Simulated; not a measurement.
# Cu2Rb4, a composed functional: a self-consistent calculation at fixed positions

Program: an electronic-structure code (development build), plane waves with its own PAW datasets. The cell is a known structure type with other elements put in, at an estimated volume. It was generated, and needn't be a real material.

## Input

Lengths are in Å, energies in eV and positions fractional. Keys for the starting density, mixing and convergence are left out.

```yaml
crystal:
  lattice:
    - [2.95161011, 5.11233283, 0.0]
    - [-2.95161011, 5.11233283, 0.0]
    - [0.0, 0.0, 8.10166692]
  atoms:
    - { symbol: Cu, position: [0.3333, 0.3334, 0.25], spin: 1.0 }
    - { symbol: Cu, position: [0.6666, 0.6667, 0.75], spin: 1.0 }
    - { symbol: Rb, position: [0.0, 0.0, 0.0] }
    - { symbol: Rb, position: [0.0, 0.0, 0.5] }
    - { symbol: Rb, position: [0.6667, 0.6666, 0.25] }
    - { symbol: Rb, position: [0.3334, 0.3333, 0.75] }
kpoints:
  mp_grid: { grid: [2, 2, 1], shift: [0, 0, 0] }
magnetization:
  spin_polarized: true
scf:
  occupations: { method: methfessel_paxton, width: 0.1134 }
hamiltonian:
  pseudopotentials: { kind: paw }
  xc:
    exchange: hjs_pbesol
    correlation: pbesol
    exx: { coeff: 0.319, omega: 0.191 }
basis:
  ecutwfc: 420
```

## Result

The hybrid ran on the mesh above. Its free energy and density were then corrected to a 4×4×3 mesh, by adding the change that a PBEsol run showed between the two meshes.

- Free energy: -26151.7205 eV per cell, -4358.6201 eV per atom (its zero depends on the PAW datasets)
- Valence electrons: 74
- k-points at the start of the run: 3
- Spin: collinear, with every site's spin moment under 0.01 μB

Electrons near each atom are the smooth valence density's integral over a sphere (radii in Å: Cu 1.40, Rb 1.40). The spheres may overlap, only waves up to 11 Å⁻¹ are summed, and the values aren't ionic charges.

| Atom | Electrons |
|---|---|
| Cu 1 | 18.18 |
| Cu 2 | 18.18 |
| Rb 3 | 7.43 |
| Rb 4 | 7.43 |
| Rb 5 | 7.46 |
| Rb 6 | 7.46 |

Long-wave Fourier components of the smooth valence density, as its integral over the cell times exp(-iG·r), in electrons:

| h k l | d, Å | Re | Im |
|---|---|---|---|
| 0 1 0 | 5.112 | -10.9 | 0.00 |
| 1 0 0 | 5.112 | -10.9 | 0.00 |
| 1 1 0 | 5.112 | -10.8 | 0.00 |
| 0 1 1 | 4.324 | -18.7 | 0.01 |
| 0 1 -1 | 4.324 | 18.7 | -0.01 |
| 1 0 1 | 4.324 | -18.7 | -0.01 |
| 1 0 -1 | 4.324 | 18.7 | 0.01 |
| 1 1 1 | 4.324 | 18.7 | 0.00 |
| 1 1 -1 | 4.324 | -18.7 | 0.00 |
| 0 0 2 | 4.051 | -32.8 | 0.00 |
| 0 1 2 | 3.175 | 28.3 | 0.00 |
| 0 1 -2 | 3.175 | 28.3 | 0.00 |
| 1 0 2 | 3.175 | 28.3 | 0.00 |
| 1 0 -2 | 3.175 | 28.3 | 0.00 |

This state isn't known to be the ground state.
